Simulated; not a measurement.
# F5KYCs2, PBE: a self-consistent calculation at fixed positions

Program: an electronic-structure code (development build), plane waves with its own PAW datasets. The cell is a crystal's, with a point defect. It was generated, and needn't be a real material.

## Input

Lengths are in Å, energies in eV and positions fractional. Keys for the starting density, mixing and convergence are left out.

```yaml
crystal:
  lattice:
    - [0.01637, 4.786285, 4.735027]
    - [4.84425, -0.020318, 4.771714]
    - [4.804732, 4.783455, 0.019199]
  atoms:
    - { symbol: F, position: [0.754244, 0.214072, 0.243064] }
    - { symbol: F, position: [0.213003, 0.769881, 0.789822] }
    - { symbol: F, position: [0.786583, 0.216915, 0.785061] }
    - { symbol: F, position: [0.229016, 0.227432, 0.780174] }
    - { symbol: F, position: [0.774754, 0.782267, 0.228175] }
    - { symbol: K, position: [0.491487, 0.500444, 0.51462] }
    - { symbol: "Y", position: [0.995099, 0.981883, 0.003859] }
    - { symbol: Cs, position: [0.268723, 0.222568, 0.254391] }
    - { symbol: Cs, position: [0.776764, 0.748159, 0.750207] }
kpoints:
  mp_grid: { grid: [3, 3, 3], shift: [0.5, 0.0, 0.0] }
magnetization:
  spin_polarized: false
scf:
  occupations: { method: fermi_dirac, width: 0.0177 }
  lower_state_search: "off"
hamiltonian:
  pseudopotentials: { kind: paw }
  xc: pbe
basis:
  ecutwfc: 420
```

## Result

- Free energy: -20782.5330 eV per cell, -2309.1703 eV per atom (its zero depends on the PAW datasets)
- Energy extrapolated to zero smearing: -20782.5303 eV per cell
- Valence electrons: 73
- k-points at the start of the run: 14
- Spin: not polarised

Electrons near each atom are the smooth valence density's integral over a sphere (radii in Å: F 0.96, K 1.40, Y 1.40, Cs 1.40). The spheres may overlap, only waves up to 11 Å⁻¹ are summed, and the values aren't ionic charges.

| Atom | Electrons |
|---|---|
| F 1 | 6.69 |
| F 2 | 6.73 |
| F 3 | 6.73 |
| F 4 | 6.69 |
| F 5 | 6.75 |
| K 6 | 7.86 |
| Y 7 | 9.26 |
| Cs 8 | 6.68 |
| Cs 9 | 6.68 |

Long-wave Fourier components of the smooth valence density, as its integral over the cell times exp(-iG·r), in electrons:

| h k l | d, Å | Re | Im |
|---|---|---|---|
| 0 1 0 | 5.562 | 7.97 | -5.40 |
| 1 1 1 | 5.531 | 6.01 | 7.58 |
| 1 0 0 | 5.505 | 6.47 | 6.33 |
| 0 0 1 | 5.501 | 6.45 | 6.58 |
| 0 1 1 | 4.816 | 10.6 | -1.00 |
| 1 0 1 | 4.795 | 23.6 | 3.87 |
| 1 1 0 | 4.744 | 10.5 | 4.37 |
| 1 -1 0 | 3.406 | 14.0 | 0.21 |
| 1 2 1 | 3.399 | 2.65 | 1.11 |
| 1 1 2 | 3.390 | 14.2 | 1.32 |
| 0 1 -1 | 3.378 | 13.9 | 1.51 |
| 2 1 1 | 3.366 | 13.7 | 4.81 |
| 1 0 -1 | 3.360 | 2.35 | -2.35 |
| 0 2 1 | 2.913 | -2.91 | -4.10 |

This state isn't known to be the ground state.
